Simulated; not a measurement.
# Cl12Os3, PBE: a self-consistent calculation at fixed positions

Program: an electronic-structure code (development build), plane waves with its own PAW datasets. The cell is a slab in vacuum. It was generated, and needn't be a real material.

## Input

Lengths are in Å, energies in eV and positions fractional. Keys for the starting density, mixing and convergence are left out.

```yaml
crystal:
  lattice:
    - [3.586564, 0.0, 0.0]
    - [-0.12994, -5.683001, 0.0]
    - [0.0, 0.0, 25.73936]
  atoms:
    - { symbol: Cl, position: [0.525274, 0.804373, 0.158478] }
    - { symbol: Cl, position: [0.537507, 0.793161, 0.3845] }
    - { symbol: Cl, position: [0.567048, 0.803429, 0.611554] }
    - { symbol: Cl, position: [0.504276, 0.178339, 0.069031] }
    - { symbol: Cl, position: [0.535965, 0.176211, 0.300978] }
    - { symbol: Cl, position: [0.550692, 0.149038, 0.525681] }
    - { symbol: Os, position: [0.001668, 0.982345, 0.115513] }
    - { symbol: Os, position: [0.065128, 0.959429, 0.346551] }
    - { symbol: Os, position: [0.071459, 0.977362, 0.574075] }
    - { symbol: Cl, position: [0.018011, 0.263072, 0.177432] }
    - { symbol: Cl, position: [0.032729, 0.263465, 0.408032] }
    - { symbol: Cl, position: [0.089559, 0.2462, 0.63699] }
    - { symbol: Cl, position: [0.999727, 0.696673, 0.050408] }
    - { symbol: Cl, position: [0.046621, 0.706216, 0.280062] }
    - { symbol: Cl, position: [0.082522, 0.687265, 0.506814] }
kpoints:
  mp_grid: { grid: [5, 3, 1], shift: [0.0, 0.0, 0.0] }
magnetization:
  spin_polarized: false
scf:
  occupations: { method: fermi_dirac }
  lower_state_search: "off"
hamiltonian:
  pseudopotentials: { kind: paw }
  xc: pbe
basis:
  ecutwfc: 420
```

## Result

- Free energy: -47112.1514 eV per cell, -3140.8101 eV per atom (its zero depends on the PAW datasets)
- Energy extrapolated to zero smearing: -47111.8616 eV per cell
- Valence electrons: 132
- k-points at the start of the run: 8
- Spin: not polarised

Electrons near each atom are the smooth valence density's integral over a sphere (radii in Å: Cl 1.28, Os 1.40). The spheres may overlap, only waves up to 11 Å⁻¹ are summed, and the values aren't ionic charges.

| Atom | Electrons |
|---|---|
| Cl 1 | 6.32 |
| Cl 2 | 6.42 |
| Cl 3 | 6.41 |
| Cl 4 | 6.23 |
| Cl 5 | 6.22 |
| Cl 6 | 6.27 |
| Os 7 | 14.90 |
| Os 8 | 15.02 |
| Os 9 | 15.04 |
| Cl 10 | 6.23 |
| Cl 11 | 6.18 |
| Cl 12 | 6.25 |
| Cl 13 | 6.17 |
| Cl 14 | 6.25 |
| Cl 15 | 6.17 |

Long-wave Fourier components of the smooth valence density, as its integral over the cell times exp(-iG·r), in electrons:

| h k l | d, Å | Re | Im |
|---|---|---|---|
| 0 0 1 | 25.739 | -29.7 | -44.2 |
| 0 0 2 | 12.870 | 13.7 | -30.4 |
| 0 0 3 | 8.580 | 6.14 | -2.09 |
| 0 0 4 | 6.435 | -36.8 | -35.7 |
| 0 1 0 | 5.683 | 46.5 | 7.14 |
| 0 1 1 | 5.549 | -7.46 | -16.2 |
| 0 1 -1 | 5.549 | -15.9 | 13.4 |
| 0 1 2 | 5.199 | 3.95 | -11.6 |
| 0 1 -2 | 5.199 | 6.01 | 16.6 |
| 0 0 5 | 5.148 | -3.15 | 23.1 |
| 0 1 3 | 4.738 | 1.59 | 1.71 |
| 0 1 -3 | 4.738 | 4.21 | 1.60 |
| 0 0 6 | 4.290 | -0.90 | 0.10 |
| 0 1 4 | 4.260 | -19.0 | -24.7 |

This state isn't known to be the ground state.
